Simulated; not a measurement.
# Ge2Mn2Yb, a composed functional: a self-consistent calculation at fixed positions

Program: an electronic-structure code (development build), plane waves with its own PAW datasets. The cell is strained, with displaced atoms. It was generated, and needn't be a real material.

## Input

Lengths are in Å, energies in eV and positions fractional. Keys for the starting density, mixing and convergence are left out.

```yaml
crystal:
  lattice:
    - [0.003605, 4.025808, 0.017608]
    - [4.086718, 0.003605, -0.029505]
    - [2.085081, 1.990883, -5.532197]
  atoms:
    - { symbol: Ge, position: [0.396714, 0.427147, 0.160248] }
    - { symbol: Ge, position: [0.610032, 0.560756, 0.794489] }
    - { symbol: Mn, position: [0.704427, 0.325398, 0.487274] }
    - { symbol: Mn, position: [0.166476, 0.753629, 0.560501] }
    - { symbol: Yb, position: [0.954417, 0.979934, 0.043695] }
kpoints:
  mp_grid: { grid: [5, 5, 3], shift: [0.5, 0.5, 0.0] }
magnetization:
  spin_polarized: false
scf:
  occupations: { method: fermi_dirac, width: 0.0178 }
  lower_state_search: "off"
hamiltonian:
  pseudopotentials: { kind: paw }
  xc: { exchange: rpw86, correlation: none }
basis:
  ecutwfc: 420
```

## Result

- Free energy: -30099.0444 eV per cell, -6019.8089 eV per atom (its zero depends on the PAW datasets)
- Energy extrapolated to zero smearing: -30099.0383 eV per cell
- Valence electrons: 82
- k-points at the start of the run: 38
- Spin: not polarised

Electrons near each atom are the smooth valence density's integral over a sphere (radii in Å: Ge 1.40, Mn 1.40, Yb 1.40). The spheres may overlap, only waves up to 11 Å⁻¹ are summed, and the values aren't ionic charges.

| Atom | Electrons |
|---|---|
| Ge 1 | 13.46 |
| Ge 2 | 13.71 |
| Mn 3 | 14.33 |
| Mn 4 | 14.41 |
| Yb 5 | 22.07 |

Long-wave Fourier components of the smooth valence density, as its integral over the cell times exp(-iG·r), in electrons:

| h k l | d, Å | Re | Im |
|---|---|---|---|
| 0 0 1 | 5.526 | 4.52 | -0.39 |
| 0 1 1 | 3.851 | 2.19 | -5.65 |
| 0 1 0 | 3.815 | -6.78 | 2.89 |
| 1 0 0 | 3.793 | 3.25 | 6.71 |
| 1 0 1 | 3.772 | 1.79 | -1.44 |
| 1 1 1 | 2.870 | 14.4 | 5.04 |
| 1 -1 0 | 2.865 | 18.1 | -10.8 |
| 0 0 2 | 2.763 | 18.2 | -16.9 |
| 0 1 2 | 2.756 | 23.4 | -6.99 |
| 1 0 -1 | 2.729 | 11.8 | 3.89 |
| 0 1 -1 | 2.717 | 22.7 | 5.16 |
| 1 0 2 | 2.706 | 9.30 | -4.41 |
| 1 -1 -1 | 2.561 | 29.1 | 19.0 |
| 1 1 2 | 2.551 | 38.9 | -2.78 |

This state isn't known to be the ground state.
